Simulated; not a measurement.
# Ge2Cu2Lu2, a composed functional: a self-consistent calculation at fixed positions

Program: an electronic-structure code (development build), plane waves with its own PAW datasets. The cell is a known structure type with other elements put in, at an estimated volume. It was generated, and needn't be a real material.

## Input

Lengths are in Å, energies in eV and positions fractional. Keys for the starting density, mixing and convergence are left out.

```yaml
crystal:
  lattice:
    - [2.097254, 3.632545, 0.0]
    - [-2.097254, 3.632545, 0.0]
    - [0.0, 0.0, 7.14996]
  atoms:
    - { symbol: Ge, position: [0.3333, 0.3334, 0.75] }
    - { symbol: Ge, position: [0.6666, 0.6667, 0.25] }
    - { symbol: Cu, position: [0.3333, 0.3334, 0.25] }
    - { symbol: Cu, position: [0.6666, 0.6667, 0.75] }
    - { symbol: Lu, position: [0.0, 0.0, 0.0] }
    - { symbol: Lu, position: [0.0, 0.0, 0.5] }
kpoints:
  mp_grid: { grid: [5, 5, 3], shift: [0.0, 0.0, 0.5] }
magnetization:
  spin_polarized: false
scf:
  occupations: { method: fermi_dirac }
  lower_state_search: "off"
hamiltonian:
  pseudopotentials: { kind: paw }
  xc: { exchange: { b88: 0.43, rpw86: 0.57 }, correlation: pbe }
basis:
  ecutwfc: 420
```

## Result

- Free energy: -51502.8968 eV per cell, -8583.8161 eV per atom (its zero depends on the PAW datasets)
- Energy extrapolated to zero smearing: -51502.8634 eV per cell
- Valence electrons: 116
- k-points at the start of the run: 18
- Spin: not polarised

Electrons near each atom are the smooth valence density's integral over a sphere (radii in Å: Ge 1.40, Cu 1.40, Lu 1.40). The spheres may overlap, only waves up to 11 Å⁻¹ are summed, and the values aren't ionic charges.

| Atom | Electrons |
|---|---|
| Ge 1 | 13.32 |
| Ge 2 | 13.32 |
| Cu 3 | 18.87 |
| Cu 4 | 18.87 |
| Lu 5 | 22.93 |
| Lu 6 | 22.93 |

Long-wave Fourier components of the smooth valence density, as the integral over the cell of the density times exp(-iG·r), in electrons:

| h k l | d, Å | Re | Im |
|---|---|---|---|
| 0 1 0 | 3.632 | 11.4 | 0.01 |
| 1 0 0 | 3.632 | 11.4 | -0.01 |
| 1 1 0 | 3.632 | 11.4 | 0.00 |
| 0 0 2 | 3.575 | -14.9 | 0.00 |
| 0 1 1 | 3.239 | -8.52 | 0.00 |
| 0 1 -1 | 3.239 | 8.52 | 0.00 |
| 1 0 1 | 3.239 | -8.52 | 0.00 |
| 1 0 -1 | 3.239 | 8.52 | 0.00 |
| 1 1 1 | 3.239 | 8.52 | 0.00 |
| 1 1 -1 | 3.239 | -8.52 | 0.00 |
| 0 1 2 | 2.548 | 52.9 | -0.01 |
| 0 1 -2 | 2.548 | 52.9 | -0.01 |
| 1 0 2 | 2.548 | 52.9 | 0.01 |
| 1 0 -2 | 2.548 | 52.9 | 0.01 |

This state isn't known to be the ground state.
